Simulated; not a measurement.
# Sn4Ba4Zn4, r2SCAN: a self-consistent calculation at fixed positions

Program: an electronic-structure code (development build), plane waves with its own PAW datasets. The cell is a slab in vacuum. It was generated, and needn't be a real material.

## Input

Lengths are in Å, energies in eV and positions fractional. Keys for the starting density, mixing and convergence are left out.

```yaml
crystal:
  lattice:
    - [9.678462, 0.0, 0.0]
    - [-0.029905, 4.610468, 0.0]
    - [0.0, 0.0, 23.69303525]
  atoms:
    - { symbol: Sn, position: [0.267761, 0.421689, 0.35875522] }
    - { symbol: Sn, position: [0.229405, 0.952848, 0.51818652] }
    - { symbol: Sn, position: [0.754419, 0.917882, 0.41171544] }
    - { symbol: Sn, position: [0.759281, 0.421014, 0.57986446] }
    - { symbol: Ba, position: [0.976256, 0.36912, 0.46210986] }
    - { symbol: Ba, position: [0.990162, 0.870158, 0.63337277] }
    - { symbol: Ba, position: [0.52066, 0.412625, 0.48116152] }
    - { symbol: Ba, position: [0.495129, 0.886499, 0.64124478] }
    - { symbol: Zn, position: [0.7416, 0.416079, 0.36184998] }
    - { symbol: Zn, position: [0.754865, 0.907016, 0.52079884] }
    - { symbol: Zn, position: [0.254511, 0.945105, 0.42007755] }
    - { symbol: Zn, position: [0.266475, 0.391538, 0.57636373] }
kpoints:
  mp_grid: { grid: [2, 4, 1], shift: [0.5, 0.0, 0.0] }
magnetization:
  spin_polarized: false
scf:
  occupations: { method: fermi_dirac }
  lower_state_search: "off"
hamiltonian:
  pseudopotentials: { kind: paw }
  xc: r2scan
efield:
  axis: 3
  dipole_correction: true
basis:
  ecutwfc: 500
```

## Result

- Free energy: -61315.5628 eV per cell, -5109.6302 eV per atom (its zero depends on the PAW datasets)
- Energy extrapolated to zero smearing: -61315.4050 eV per cell
- Valence electrons: 144
- k-points at the start of the run: 4
- Spin: not polarised

Electrons near each atom are the smooth valence density's integral over a sphere (radii in Å: Sn 1.40, Ba 1.40, Zn 1.40). The spheres may overlap, only waves up to 11 Å⁻¹ are summed, and the values aren't ionic charges.

| Atom | Electrons |
|---|---|
| Sn 1 | 12.11 |
| Sn 2 | 12.46 |
| Sn 3 | 12.47 |
| Sn 4 | 12.40 |
| Ba 5 | 7.40 |
| Ba 6 | 7.34 |
| Ba 7 | 7.38 |
| Ba 8 | 7.31 |
| Zn 9 | 11.08 |
| Zn 10 | 11.33 |
| Zn 11 | 11.36 |
| Zn 12 | 11.19 |

Long-wave Fourier components of the smooth valence density, as the integral over the cell of the density times exp(-iG·r), in electrons:

| h k l | d, Å | Re | Im |
|---|---|---|---|
| 0 0 1 | 23.693 | -119 | -6.26 |
| 0 0 2 | 11.847 | 60.3 | 7.79 |
| 1 0 0 | 9.678 | -0.41 | 2.82 |
| 1 0 1 | 8.960 | -1.27 | -2.28 |
| 1 0 -1 | 8.960 | 0.31 | -2.96 |
| 0 0 3 | 7.898 | -3.44 | -2.41 |
| 1 0 2 | 7.495 | 2.60 | 1.19 |
| 1 0 -2 | 7.495 | 1.65 | 1.92 |
| 1 0 3 | 6.119 | -1.93 | 0.56 |
| 1 0 -3 | 6.119 | -3.23 | 0.98 |
| 0 0 4 | 5.923 | -24.9 | -7.26 |
| 1 0 4 | 5.052 | -0.15 | -1.96 |
| 1 0 -4 | 5.052 | 2.15 | -4.65 |
| 2 0 0 | 4.839 | -60.4 | 5.21 |

This state isn't known to be the ground state.
